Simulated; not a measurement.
# Dy2Sb4Ag2, r2SCAN: a self-consistent calculation at fixed positions

Program: an electronic-structure code (development build), plane waves with its own PAW datasets. The cell is strained, with displaced atoms. It was generated, and needn't be a real material.

## Input

Lengths are in Å, energies in eV and positions fractional. Keys for the starting density, mixing and convergence are left out.

```yaml
crystal:
  lattice:
    - [4.407983, -0.13546, 0.010942]
    - [-0.13546, 4.212202, 0.110392]
    - [0.026819, 0.270558, 10.241709]
  atoms:
    - { symbol: Dy, position: [0.247987, 0.268242, 0.261271] }
    - { symbol: Dy, position: [0.75671, 0.76628, 0.730966] }
    - { symbol: Sb, position: [0.241669, 0.255957, 0.81708] }
    - { symbol: Sb, position: [0.759331, 0.763466, 0.181218] }
    - { symbol: Ag, position: [0.732579, 0.247624, 0.010362] }
    - { symbol: Ag, position: [0.240532, 0.745211, 5.0e-05] }
    - { symbol: Sb, position: [0.753014, 0.255767, 0.502526] }
    - { symbol: Sb, position: [0.255437, 0.749242, 0.498628] }
kpoints:
  mp_grid: { grid: [4, 4, 2], shift: [0.0, 0.5, 0.0] }
magnetization:
  spin_polarized: false
scf:
  occupations: { method: fermi_dirac, width: 0.0302 }
hamiltonian:
  pseudopotentials: { kind: paw }
  xc: r2scan
basis:
  ecutwfc: 500
```

## Result

- Free energy: -62436.1515 eV per cell, -7804.5189 eV per atom (its zero depends on the PAW datasets)
- Energy extrapolated to zero smearing: -62436.0995 eV per cell
- Valence electrons: 138
- k-points at the start of the run: 16
- Spin: not polarised

Electrons near each atom are the smooth valence density's integral over a sphere (radii in Å: Dy 1.40, Sb 1.40, Ag 1.40). The spheres may overlap, only waves up to 11 Å⁻¹ are summed, and the values aren't ionic charges.

| Atom | Electrons |
|---|---|
| Dy 1 | 17.84 |
| Dy 2 | 17.85 |
| Sb 3 | 13.25 |
| Sb 4 | 13.30 |
| Ag 5 | 18.16 |
| Ag 6 | 18.15 |
| Sb 7 | 13.18 |
| Sb 8 | 13.18 |

Long-wave Fourier components of the smooth valence density, as its integral over the cell times exp(-iG·r), in electrons:

| h k l | d, Å | Re | Im |
|---|---|---|---|
| 0 0 1 | 10.231 | 16.2 | -1.11 |
| 0 0 2 | 5.115 | 8.28 | -4.07 |
| 1 0 0 | 4.401 | 1.19 | -0.08 |
| 0 1 0 | 4.202 | -0.34 | -0.01 |
| 1 0 1 | 4.054 | -9.40 | -0.24 |
| 1 0 -1 | 4.032 | 9.05 | -1.23 |
| 0 1 1 | 3.961 | -10.0 | 1.38 |
| 0 1 -1 | 3.816 | 10.6 | -2.57 |
| 0 0 3 | 3.410 | -3.31 | -2.22 |
| 1 0 2 | 3.349 | 19.8 | 0.27 |
| 0 1 2 | 3.334 | 16.8 | -0.93 |
| 1 0 -2 | 3.324 | -24.2 | 0.22 |
| 0 1 -2 | 3.166 | -17.4 | 1.92 |
| 1 -1 0 | 3.140 | -0.23 | 2.09 |

This state isn't known to be the ground state.
